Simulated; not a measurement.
# Ni4Sb4S4, PBE with spin-orbit coupling: a self-consistent calculation at fixed positions

Program: an electronic-structure code (development build), plane waves with its own PAW datasets. The cell is strained, with displaced atoms. It was generated, and needn't be a real material.

## Input

Lengths are in Å, energies in eV and positions fractional. Keys for the starting density, mixing and convergence are left out.

```yaml
crystal:
  lattice:
    - [5.915537, -0.033052, 0.007046]
    - [-0.033052, 5.66069, 0.088714]
    - [0.007046, 0.088714, 5.591502]
  atoms:
    - { symbol: Ni, position: [0.001362, 0.981778, 0.021176] }
    - { symbol: Ni, position: [0.48585, 0.034855, 0.50086] }
    - { symbol: Ni, position: [0.525955, 0.542328, 0.039785] }
    - { symbol: Ni, position: [0.019254, 0.452446, 0.53466] }
    - { symbol: Sb, position: [0.349173, 0.113018, 0.877403] }
    - { symbol: Sb, position: [0.117741, 0.877731, 0.338425] }
    - { symbol: Sb, position: [0.865837, 0.396542, 0.09052] }
    - { symbol: Sb, position: [0.620964, 0.662946, 0.594195] }
    - { symbol: S, position: [0.378704, 0.359938, 0.381784] }
    - { symbol: S, position: [0.112718, 0.582065, 0.842685] }
    - { symbol: S, position: [0.865161, 0.092769, 0.615151] }
    - { symbol: S, position: [0.607837, 0.839163, 0.130987] }
kpoints:
  mp_grid: { grid: [3, 3, 3], shift: [0.0, 0.0, 0.0] }
magnetization:
  noncollinear: true
  spin_orbit: true
scf:
  occupations: { method: fermi_dirac }
hamiltonian:
  pseudopotentials: { kind: paw_fr }
  xc: pbe
basis:
  ecutwfc: 420
```

## Result

- Free energy: -52912.7033 eV per cell, -4409.3919 eV per atom (its zero depends on the PAW datasets)
- Energy extrapolated to zero smearing: -52912.6137 eV per cell
- Valence electrons: 156
- k-points at the start of the run: 14
- Spin: spinor wavefunctions, with every site's spin moment under 0.01 μB

Electrons near each atom are the smooth valence density's integral over a sphere (radii in Å: Ni 1.38, Sb 1.40, S 1.32). The spheres may overlap, only waves up to 11 Å⁻¹ are summed, and the values aren't ionic charges.

| Atom | Electrons |
|---|---|
| Ni 1 | 18.58 |
| Ni 2 | 18.55 |
| Ni 3 | 18.73 |
| Ni 4 | 18.31 |
| Sb 5 | 13.28 |
| Sb 6 | 13.70 |
| Sb 7 | 13.52 |
| Sb 8 | 13.27 |
| S 9 | 5.66 |
| S 10 | 5.83 |
| S 11 | 5.51 |
| S 12 | 6.05 |

Long-wave Fourier components of the smooth valence density, as its integral over the cell times exp(-iG·r), in electrons:

| h k l | d, Å | Re | Im |
|---|---|---|---|
| 1 0 0 | 5.915 | 1.02 | -1.41 |
| 0 1 0 | 5.658 | 2.17 | 1.50 |
| 0 0 1 | 5.589 | 1.08 | -3.88 |
| 1 -1 0 | 4.112 | 4.32 | -12.0 |
| 1 0 1 | 4.068 | 5.81 | -2.94 |
| 1 1 0 | 4.066 | -5.39 | -22.1 |
| 1 0 -1 | 4.057 | 3.26 | 10.3 |
| 0 1 1 | 4.041 | 3.28 | -3.42 |
| 0 1 -1 | 3.915 | -6.61 | -0.65 |
| 1 -1 -1 | 3.346 | 40.4 | -4.12 |
| 1 1 1 | 3.327 | 38.8 | -27.9 |
| 1 -1 1 | 3.280 | 29.5 | -9.22 |
| 1 1 -1 | 3.250 | 39.6 | 12.5 |
| 2 0 0 | 2.958 | 51.1 | -5.96 |

This state isn't known to be the ground state.
